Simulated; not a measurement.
# Zn2Al4O8, a composed functional: a self-consistent calculation at fixed positions

Program: an electronic-structure code (development build), plane waves with its own PAW datasets. The cell is strained, with displaced atoms. It was generated, and needn't be a real material.

## Input

Lengths are in Å, energies in eV and positions fractional. Keys for the starting density, mixing and convergence are left out.

```yaml
crystal:
  lattice:
    - [0.024771, 4.113113, 4.064264]
    - [4.145227, -0.008725, 4.097761]
    - [4.084186, 4.085569, 0.052315]
  atoms:
    - { symbol: Zn, position: [0.095296, 0.17479, 0.128704] }
    - { symbol: Zn, position: [0.894329, 0.898847, 0.864318] }
    - { symbol: Al, position: [0.539398, 0.474681, 0.455185] }
    - { symbol: Al, position: [0.990613, 0.522101, 0.46423] }
    - { symbol: Al, position: [0.431738, 0.503034, 0.033572] }
    - { symbol: Al, position: [0.490784, 0.022761, 0.498563] }
    - { symbol: O, position: [0.257113, 0.278192, 0.259807] }
    - { symbol: O, position: [0.274574, 0.755249, 0.716968] }
    - { symbol: O, position: [0.31028, 0.231112, 0.69593] }
    - { symbol: O, position: [0.741953, 0.251061, 0.708306] }
    - { symbol: O, position: [0.781004, 0.238515, 0.206568] }
    - { symbol: O, position: [0.741989, 0.72413, 0.746368] }
    - { symbol: O, position: [0.224135, 0.690381, 0.263367] }
    - { symbol: O, position: [0.760207, 0.741131, 0.285629] }
kpoints:
  mp_grid: { grid: [4, 4, 4], shift: [0.5, 0.5, 0.5] }
magnetization:
  spin_polarized: false
scf:
  occupations: { method: fermi_dirac, width: 0.0808 }
  lower_state_search: "off"
hamiltonian:
  pseudopotentials: { kind: paw }
  xc: { exchange: { b88: 0.21, pbe: 0.79 }, correlation: vwn5 }
basis:
  ecutwfc: 420
```

## Result

- Free energy: -13528.9086 eV per cell, -966.3506 eV per atom (its zero depends on the PAW datasets)
- Energy extrapolated to zero smearing: -13528.9086 eV per cell
- Valence electrons: 84
- k-points at the start of the run: 32
- Spin: not polarised

Electrons near each atom are the smooth valence density's integral over a sphere (radii in Å: Zn 1.40, Al 1.40, O 0.95). The spheres may overlap, only waves up to 11 Å⁻¹ are summed, and the values aren't ionic charges.

| Atom | Electrons |
|---|---|
| Zn 1 | 13.02 |
| Zn 2 | 12.61 |
| Al 3 | 3.05 |
| Al 4 | 4.74 |
| Al 5 | 4.23 |
| Al 6 | 3.77 |
| O 7 | 6.04 |
| O 8 | 5.85 |
| O 9 | 5.92 |
| O 10 | 5.89 |
| O 11 | 6.05 |
| O 12 | 5.76 |
| O 13 | 6.00 |
| O 14 | 5.93 |

Long-wave Fourier components of the smooth valence density, as the integral over the cell of the density times exp(-iG·r), in electrons:

| h k l | d, Å | Re | Im |
|---|---|---|---|
| 0 1 0 | 4.758 | 6.92 | -3.38 |
| 1 1 1 | 4.745 | -4.82 | 2.60 |
| 1 0 0 | 4.707 | 12.3 | 0.79 |
| 0 0 1 | 4.665 | 5.77 | -0.68 |
| 1 0 1 | 4.104 | 2.14 | -3.24 |
| 0 1 1 | 4.101 | -2.78 | 3.45 |
| 1 1 0 | 4.054 | 0.79 | 3.07 |
| 1 2 1 | 2.914 | -17.5 | 9.97 |
| 1 -1 0 | 2.914 | 15.1 | 3.83 |
| 2 1 1 | 2.891 | -15.0 | -0.39 |
| 1 1 2 | 2.888 | -16.0 | -4.87 |
| 0 1 -1 | 2.877 | 16.5 | -7.25 |
| 1 0 -1 | 2.853 | 17.8 | 6.07 |
| 0 2 1 | 2.490 | -8.63 | 4.90 |

This state isn't known to be the ground state.
